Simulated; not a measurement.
# O3Ag2Sr, PBE: a self-consistent calculation at fixed positions

Program: an electronic-structure code (development build), plane waves with its own PAW datasets. The cell is a known structure type with other elements put in, then strained and with its atoms displaced. It was generated, and needn't be a real material.

## Input

Lengths are in Å, energies in eV and positions fractional. Keys for the starting density, mixing and convergence are left out.

```yaml
crystal:
  lattice:
    - [4.152623, 6.5e-05, 0.001644]
    - [2.076216, -6.053631, -0.015306]
    - [-0.00146, -0.009743, -3.669314]
  atoms:
    - { symbol: O, position: [0.468122, 0.016125, 0.96567] }
    - { symbol: Ag, position: [0.351916, 0.32179, 0.003354] }
    - { symbol: Ag, position: [0.656361, 0.654785, 0.984279] }
    - { symbol: O, position: [0.199494, 0.647559, 0.980309] }
    - { symbol: O, position: [0.843096, 0.341399, 0.000814] }
    - { symbol: Sr, position: [0.005644, 0.982689, 0.489999] }
kpoints:
  mp_grid: { grid: [5, 3, 5], shift: [0.0, 0.5, 0.0] }
magnetization:
  spin_polarized: false
scf:
  occupations: { method: fermi_dirac }
  lower_state_search: "off"
hamiltonian:
  pseudopotentials: { kind: paw }
  xc: pbe
basis:
  ecutwfc: 420
```

## Result

- Free energy: -20424.5412 eV per cell, -3404.0902 eV per atom (its zero depends on the PAW datasets)
- Energy extrapolated to zero smearing: -20424.5076 eV per cell
- Valence electrons: 66
- k-points at the start of the run: 38
- Spin: not polarised

Electrons near each atom are the smooth valence density's integral over a sphere (radii in Å: O 0.95, Ag 1.40, Sr 1.40). The spheres may overlap, only waves up to 11 Å⁻¹ are summed, and the values aren't ionic charges.

| Atom | Electrons |
|---|---|
| O 1 | 5.69 |
| Ag 2 | 18.74 |
| Ag 3 | 18.62 |
| O 4 | 5.71 |
| O 5 | 5.69 |
| Sr 6 | 8.01 |

Long-wave Fourier components of the smooth valence density, as its integral over the cell times exp(-iG·r), in electrons:

| h k l | d, Å | Re | Im |
|---|---|---|---|
| 0 1 0 | 6.054 | -9.91 | -1.18 |
| 1 0 0 | 3.928 | -11.5 | -1.40 |
| 1 1 0 | 3.928 | -6.39 | -1.15 |
| 0 0 1 | 3.669 | 37.4 | 2.41 |
| 0 1 1 | 3.145 | -20.0 | -2.39 |
| 0 1 -1 | 3.131 | -16.7 | -1.92 |
| 0 2 0 | 3.027 | -6.59 | -1.97 |
| 1 -1 0 | 2.894 | 15.9 | -2.93 |
| 1 2 0 | 2.894 | 15.5 | 4.29 |
| 1 0 -1 | 2.685 | -17.2 | 0.66 |
| 1 1 1 | 2.683 | -12.7 | -2.69 |
| 1 1 -1 | 2.680 | -14.5 | -0.36 |
| 1 0 1 | 2.678 | -18.1 | -2.25 |
| 0 2 1 | 2.341 | -10.4 | -2.77 |

This state isn't known to be the ground state.
